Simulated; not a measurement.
# O6Ba2Zr2, r2SCAN: a self-consistent calculation at fixed positions

Program: an electronic-structure code (development build), plane waves with its own PAW datasets. The cell is strained, with displaced atoms. It was generated, and needn't be a real material.

## Input

Lengths are in Å, energies in eV and positions fractional. Keys for the starting density, mixing and convergence are left out.

```yaml
crystal:
  lattice:
    - [4.316186, -0.014026, -4.223006]
    - [0.038565, 4.045944, 0.052591]
    - [4.232946, 0.091156, 4.139765]
  atoms:
    - { symbol: O, position: [0.234452, 0.504445, 0.746183] }
    - { symbol: O, position: [0.728775, 0.473994, 0.244971] }
    - { symbol: O, position: [0.021804, 0.995533, 0.494658] }
    - { symbol: O, position: [0.498464, 0.004968, 0.003017] }
    - { symbol: O, position: [0.256853, 0.556245, 0.256342] }
    - { symbol: O, position: [0.756424, 0.501082, 0.769518] }
    - { symbol: Ba, position: [0.990123, 0.003122, 0.014506] }
    - { symbol: Ba, position: [0.493068, 0.995408, 0.493836] }
    - { symbol: Zr, position: [0.02008, 0.506957, 0.513647] }
    - { symbol: Zr, position: [0.489364, 0.484042, 0.029364] }
kpoints:
  mp_grid: { grid: [3, 5, 3], shift: [0.0, 0.5, 0.0] }
magnetization:
  spin_polarized: false
scf:
  occupations: { method: cold, width: 0.0151 }
  lower_state_search: "off"
hamiltonian:
  pseudopotentials: { kind: paw }
  xc: r2scan
basis:
  ecutwfc: 500
```

## Result

- Free energy: -23749.5526 eV per cell, -2374.9553 eV per atom (its zero depends on the PAW datasets)
- Energy extrapolated to zero smearing: -23749.5526 eV per cell
- Valence electrons: 80
- k-points at the start of the run: 23
- Spin: not polarised

Electrons near each atom are the smooth valence density's integral over a sphere (radii in Å: O 0.95, Ba 1.40, Zr 1.40). The spheres may overlap, only waves up to 11 Å⁻¹ are summed, and the values aren't ionic charges.

| Atom | Electrons |
|---|---|
| O 1 | 5.80 |
| O 2 | 5.77 |
| O 3 | 5.82 |
| O 4 | 5.82 |
| O 5 | 5.85 |
| O 6 | 5.71 |
| Ba 7 | 7.38 |
| Ba 8 | 7.39 |
| Zr 9 | 10.66 |
| Zr 10 | 10.76 |

Long-wave Fourier components of the smooth valence density, as its integral over the cell times exp(-iG·r), in electrons:

| h k l | d, Å | Re | Im |
|---|---|---|---|
| 1 0 0 | 6.037 | -0.35 | -2.49 |
| 0 0 1 | 5.917 | 0.39 | -2.15 |
| 1 0 1 | 4.273 | -15.4 | 6.44 |
| 1 0 -1 | 4.180 | -15.1 | -0.54 |
| 0 1 0 | 4.044 | -14.9 | 0.75 |
| 0 1 1 | 3.389 | 0.24 | -2.06 |
| 1 -1 0 | 3.368 | -2.50 | -0.74 |
| 1 1 0 | 3.352 | 2.77 | 1.45 |
| 0 1 -1 | 3.291 | -0.93 | -1.00 |
| 2 0 0 | 3.018 | 9.34 | -2.50 |
| 1 1 1 | 2.966 | 8.74 | -5.48 |
| 0 0 2 | 2.959 | 8.74 | -2.37 |
| 1 -1 -1 | 2.945 | 9.25 | 0.22 |
| 1 -1 1 | 2.910 | 8.46 | -1.77 |

This state isn't known to be the ground state.
